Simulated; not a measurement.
# N6Ca6B2, a composed functional: a self-consistent calculation at fixed positions

Program: an electronic-structure code (development build), plane waves with its own PAW datasets. The cell is strained, with displaced atoms. It was generated, and needn't be a real material.

## Input

Lengths are in Å, energies in eV and positions fractional. Keys for the starting density, mixing and convergence are left out.

```yaml
crystal:
  lattice:
    - [6.838142, -0.056893, 0.065989]
    - [-0.028447, 3.633098, -0.024752]
    - [3.495423, -0.085725, 8.175327]
  atoms:
    - { symbol: "N", position: [0.331437, 0.008064, 0.337368] }
    - { symbol: "N", position: [0.83427, 0.00411, 0.332106] }
    - { symbol: "N", position: [0.170756, 0.010568, 0.66857] }
    - { symbol: "N", position: [0.668129, 0.99626, 0.661727] }
    - { symbol: Ca, position: [0.11458, 0.496595, 0.278903] }
    - { symbol: Ca, position: [0.609045, 0.500272, 0.279265] }
    - { symbol: Ca, position: [0.38363, 0.506253, 0.723971] }
    - { symbol: Ca, position: [0.890991, 0.50119, 0.718519] }
    - { symbol: "N", position: [0.245346, 0.49957, 0.003561] }
    - { symbol: "N", position: [0.745791, 0.501146, 2.0e-06] }
    - { symbol: Ca, position: [0.001082, 0.005054, 0.997308] }
    - { symbol: Ca, position: [0.499955, 0.997286, 0.002441] }
    - { symbol: B, position: [0.250836, 0.999615, 0.500145] }
    - { symbol: B, position: [0.750688, 0.994978, 0.49873] }
kpoints:
  mp_grid: { grid: [3, 5, 3], shift: [0.5, 0.0, 0.0] }
magnetization:
  spin_polarized: false
scf:
  occupations: { method: fermi_dirac }
  lower_state_search: "off"
hamiltonian:
  pseudopotentials: { kind: paw }
  xc: { exchange: r2scan, correlation: pbesol }
basis:
  ecutwfc: 500
```

## Result

- Free energy: -13598.8108 eV per cell, -971.3436 eV per atom (its zero depends on the PAW datasets)
- Energy extrapolated to zero smearing: -13598.8104 eV per cell
- Valence electrons: 96
- k-points at the start of the run: 23
- Spin: not polarised

Electrons near each atom are the smooth valence density's integral over a sphere (radii in Å: N 1.02, Ca 1.40, B 1.15). The spheres may overlap, only waves up to 11 Å⁻¹ are summed, and the values aren't ionic charges.

| Atom | Electrons |
|---|---|
| N 1 | 5.18 |
| N 2 | 5.13 |
| N 3 | 5.13 |
| N 4 | 5.16 |
| Ca 5 | 8.65 |
| Ca 6 | 8.62 |
| Ca 7 | 8.63 |
| Ca 8 | 8.61 |
| N 9 | 4.85 |
| N 10 | 4.84 |
| Ca 11 | 8.58 |
| Ca 12 | 8.58 |
| B 13 | 4.38 |
| B 14 | 4.43 |

Long-wave Fourier components of the smooth valence density, as the integral over the cell of the density times exp(-iG·r), in electrons:

| h k l | d, Å | Re | Im |
|---|---|---|---|
| 0 0 1 | 8.141 | 6.50 | -0.12 |
| 1 0 1 | 6.346 | 0.14 | 0.36 |
| 1 0 0 | 6.261 | 0.09 | -0.64 |
| 1 0 2 | 4.290 | 0.08 | 0.69 |
| 1 0 -1 | 4.212 | -0.18 | -0.58 |
| 0 0 2 | 4.070 | -7.91 | -0.10 |
| 0 1 0 | 3.632 | -1.84 | -0.34 |
| 2 0 1 | 3.418 | -1.84 | -0.79 |
| 0 1 -1 | 3.334 | -1.64 | 0.00 |
| 0 1 1 | 3.300 | -2.60 | 0.18 |
| 1 -1 1 | 3.180 | 0.00 | 0.02 |
| 2 0 2 | 3.173 | -1.25 | -0.20 |
| 1 -1 0 | 3.155 | 0.36 | 0.92 |
| 2 0 0 | 3.131 | -2.46 | -0.35 |

This state isn't known to be the ground state.
